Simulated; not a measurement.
# YbCu3B, a composed functional: a self-consistent calculation at fixed positions

Program: an electronic-structure code (development build), plane waves with its own PAW datasets. The cell is a known structure type with other elements put in, at an estimated volume. It was generated, and needn't be a real material.

## Input

Lengths are in Å, energies in eV and positions fractional. Keys for the starting density, mixing and convergence are left out.

```yaml
crystal:
  lattice:
    - [4.18678255, 0.0, 0.0]
    - [0.0, 4.18678255, 0.0]
    - [0.0, 0.0, 4.18678255]
  atoms:
    - { symbol: Yb, position: [0.0, 0.0, 0.0], spin: 1.0 }
    - { symbol: Cu, position: [0.0, 0.5, 0.5], spin: 1.0 }
    - { symbol: Cu, position: [0.5, 0.0, 0.5], spin: 1.0 }
    - { symbol: Cu, position: [0.5, 0.5, 0.0], spin: 1.0 }
    - { symbol: B, position: [0.5, 0.5, 0.5] }
kpoints:
  mp_grid: { grid: [3, 3, 3], shift: [0, 0, 0] }
magnetization:
  spin_polarized: true
scf:
  occupations: { method: methfessel_paxton, width: 0.1004 }
hamiltonian:
  pseudopotentials: { kind: paw }
  xc:
    exchange: pbe
    correlation: pbe
    exx: [{ coeff: 0.307, omega: 0.861 }, { coeff: 0.066 }]
basis:
  ecutwfc: 420
```

## Result

The hybrid ran on the mesh above. Its free energy and density were then corrected to a 4×4×4 mesh, by adding the change that a PBE run showed between the two meshes.

- Free energy: -33820.8522 eV per cell, -6764.1704 eV per atom (its zero depends on the PAW datasets)
- Valence electrons: 84
- k-points at the start of the run: 4
- Spin: collinear, with every site's spin moment under 0.01 μB

Electrons near each atom are the smooth valence density's integral over a sphere (radii in Å: Yb 1.40, Cu 1.40, B 1.15). The spheres may overlap, only waves up to 11 Å⁻¹ are summed, and the values aren't ionic charges.

| Atom | Electrons |
|---|---|
| Yb 1 | 22.11 |
| Cu 2 | 18.70 |
| Cu 3 | 18.70 |
| Cu 4 | 18.70 |
| B 5 | 2.88 |

Long-wave Fourier components of the smooth valence density, as its integral over the cell times exp(-iG·r), in electrons:

| h k l | d, Å | Re | Im |
|---|---|---|---|
| 0 0 1 | 4.187 | 0.77 | 0.00 |
| 0 1 0 | 4.187 | 0.77 | 0.00 |
| 1 0 0 | 4.187 | 0.77 | 0.00 |
| 0 1 1 | 2.961 | 3.26 | 0.00 |
| 0 1 -1 | 2.961 | 3.26 | 0.00 |
| 1 0 1 | 2.961 | 3.26 | 0.00 |
| 1 0 -1 | 2.961 | 3.26 | 0.00 |
| 1 1 0 | 2.961 | 3.26 | 0.00 |
| 1 -1 0 | 2.961 | 3.26 | 0.00 |
| 1 1 1 | 2.417 | 52.5 | 0.00 |
| 1 1 -1 | 2.417 | 52.5 | 0.00 |
| 1 -1 1 | 2.417 | 52.5 | 0.00 |
| 1 -1 -1 | 2.417 | 52.5 | 0.00 |
| 0 0 2 | 2.093 | 48.5 | 0.00 |

This state isn't known to be the ground state.
